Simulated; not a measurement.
# Ta2I4O2, LDA: a self-consistent calculation at fixed positions

Program: an electronic-structure code (development build), plane waves with its own PAW datasets. The cell is a slab in vacuum. It was generated, and needn't be a real material.

## Input

Lengths are in Å, energies in eV and positions fractional. Keys for the starting density, mixing and convergence are left out.

```yaml
crystal:
  lattice:
    - [7.597185, 0.0, 0.0]
    - [0.870618, -3.728469, 0.0]
    - [0.0, 0.0, 22.94119979]
  atoms:
    - { symbol: Ta, position: [0.061792, 0.981577, 0.40403857] }
    - { symbol: Ta, position: [0.214403, 0.955658, 0.5935771] }
    - { symbol: I, position: [0.374081, 0.835733, 0.47737028] }
    - { symbol: I, position: [0.8868, 0.090891, 0.51851055] }
    - { symbol: I, position: [0.549297, 0.803954, 0.62948756] }
    - { symbol: I, position: [0.716051, 0.119861, 0.37051244] }
    - { symbol: O, position: [0.0413, 0.484273, 0.40515533] }
    - { symbol: O, position: [0.203336, 0.446761, 0.58817205] }
kpoints:
  mp_grid: { grid: [3, 5, 1], shift: [0.0, 0.5, 0.0] }
magnetization:
  spin_polarized: false
scf:
  occupations: { method: gaussian, width: 0.0216 }
  lower_state_search: "off"
hamiltonian:
  pseudopotentials: { kind: paw }
  xc: lda
efield:
  axis: 3
  dipole_correction: true
basis:
  ecutwfc: 420
```

## Result

- Free energy: -49899.9961 eV per cell, -6237.4995 eV per atom (its zero depends on the PAW datasets)
- Energy extrapolated to zero smearing: -49899.9952 eV per cell
- Valence electrons: 106
- k-points at the start of the run: 8
- Spin: not polarised

Electrons near each atom are the smooth valence density's integral over a sphere (radii in Å: Ta 1.40, I 1.40, O 0.95). The spheres may overlap, only waves up to 11 Å⁻¹ are summed, and the values aren't ionic charges.

| Atom | Electrons |
|---|---|
| Ta 1 | 11.43 |
| Ta 2 | 11.46 |
| I 3 | 15.08 |
| I 4 | 15.06 |
| I 5 | 15.13 |
| I 6 | 15.12 |
| O 7 | 5.75 |
| O 8 | 5.76 |

Long-wave Fourier components of the smooth valence density, as the integral over the cell of the density times exp(-iG·r), in electrons:

| h k l | d, Å | Re | Im |
|---|---|---|---|
| 0 0 1 | 22.941 | -87.7 | -0.81 |
| 0 0 2 | 11.471 | 43.6 | 1.16 |
| 0 0 3 | 7.647 | 1.57 | -0.90 |
| 1 0 0 | 7.398 | 2.97 | -3.23 |
| 1 0 1 | 7.041 | 5.37 | -6.37 |
| 1 0 -1 | 7.041 | -15.7 | 17.8 |
| 1 0 2 | 6.217 | -5.00 | 5.88 |
| 1 0 -2 | 6.217 | 23.3 | -26.3 |
| 0 0 4 | 5.735 | -26.0 | 0.22 |
| 1 0 3 | 5.317 | -1.20 | 1.47 |
| 1 0 -3 | 5.317 | -18.4 | 20.3 |
| 0 0 5 | 4.588 | 23.3 | 0.40 |
| 1 0 4 | 4.533 | 6.89 | -8.28 |
| 1 0 -4 | 4.533 | 1.32 | -0.16 |

This state isn't known to be the ground state.
